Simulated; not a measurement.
# Hf2Te2Ge2, PBE: a self-consistent calculation at fixed positions

Program: an electronic-structure code (development build), plane waves with its own PAW datasets. The cell is strained, with displaced atoms. It was generated, and needn't be a real material.

## Input

Lengths are in Å, energies in eV and positions fractional. Keys for the starting density, mixing and convergence are left out.

```yaml
crystal:
  lattice:
    - [3.929043, -2.8e-05, 4.5e-05]
    - [-2.8e-05, 3.929118, -0.000194]
    - [9.9e-05, -0.000426, 8.630432]
  atoms:
    - { symbol: Hf, position: [0.987451, 0.480526, 0.234564] }
    - { symbol: Hf, position: [0.500841, 0.031213, 0.754177] }
    - { symbol: Te, position: [0.060863, 0.5158, 0.617242] }
    - { symbol: Te, position: [0.506907, 0.992711, 0.350127] }
    - { symbol: Ge, position: [0.040031, 0.025441, 0.985173] }
    - { symbol: Ge, position: [0.491855, 0.510244, 0.994136] }
kpoints:
  mp_grid: { grid: [5, 5, 2], shift: [0.5, 0.5, 0.0] }
magnetization:
  spin_polarized: false
scf:
  occupations: { method: fermi_dirac }
  lower_state_search: "off"
hamiltonian:
  pseudopotentials: { kind: paw }
  xc: pbe
basis:
  ecutwfc: 420
```

## Result

- Free energy: -53996.1018 eV per cell, -8999.3503 eV per atom (its zero depends on the PAW datasets)
- Energy extrapolated to zero smearing: -53996.0718 eV per cell
- Valence electrons: 112
- k-points at the start of the run: 26
- Spin: not polarised

Electrons near each atom are the smooth valence density's integral over a sphere (radii in Å: Hf 1.40, Te 1.40, Ge 1.40). The spheres may overlap, only waves up to 11 Å⁻¹ are summed, and the values aren't ionic charges.

| Atom | Electrons |
|---|---|
| Hf 1 | 23.91 |
| Hf 2 | 23.93 |
| Te 3 | 14.22 |
| Te 4 | 14.25 |
| Ge 5 | 13.08 |
| Ge 6 | 13.07 |

Long-wave Fourier components of the smooth valence density, as its integral over the cell times exp(-iG·r), in electrons:

| h k l | d, Å | Re | Im |
|---|---|---|---|
| 0 0 1 | 8.630 | 9.78 | -0.19 |
| 0 0 2 | 4.315 | -21.2 | -0.49 |
| 0 1 0 | 3.929 | -0.31 | -5.80 |
| 1 0 0 | 3.929 | -1.21 | -5.42 |
| 0 1 -1 | 3.576 | -1.11 | -24.9 |
| 1 0 1 | 3.576 | 4.74 | -22.6 |
| 1 0 -1 | 3.576 | -4.89 | 22.0 |
| 0 1 1 | 3.576 | 1.33 | 20.1 |
| 0 1 -2 | 2.905 | -4.53 | -18.6 |
| 1 0 2 | 2.905 | 0.50 | -25.0 |
| 1 0 -2 | 2.905 | 6.62 | 15.7 |
| 0 1 2 | 2.905 | -3.52 | 27.4 |
| 0 0 3 | 2.877 | 26.0 | 7.40 |
| 1 -1 0 | 2.778 | -31.2 | 1.00 |

This state isn't known to be the ground state.
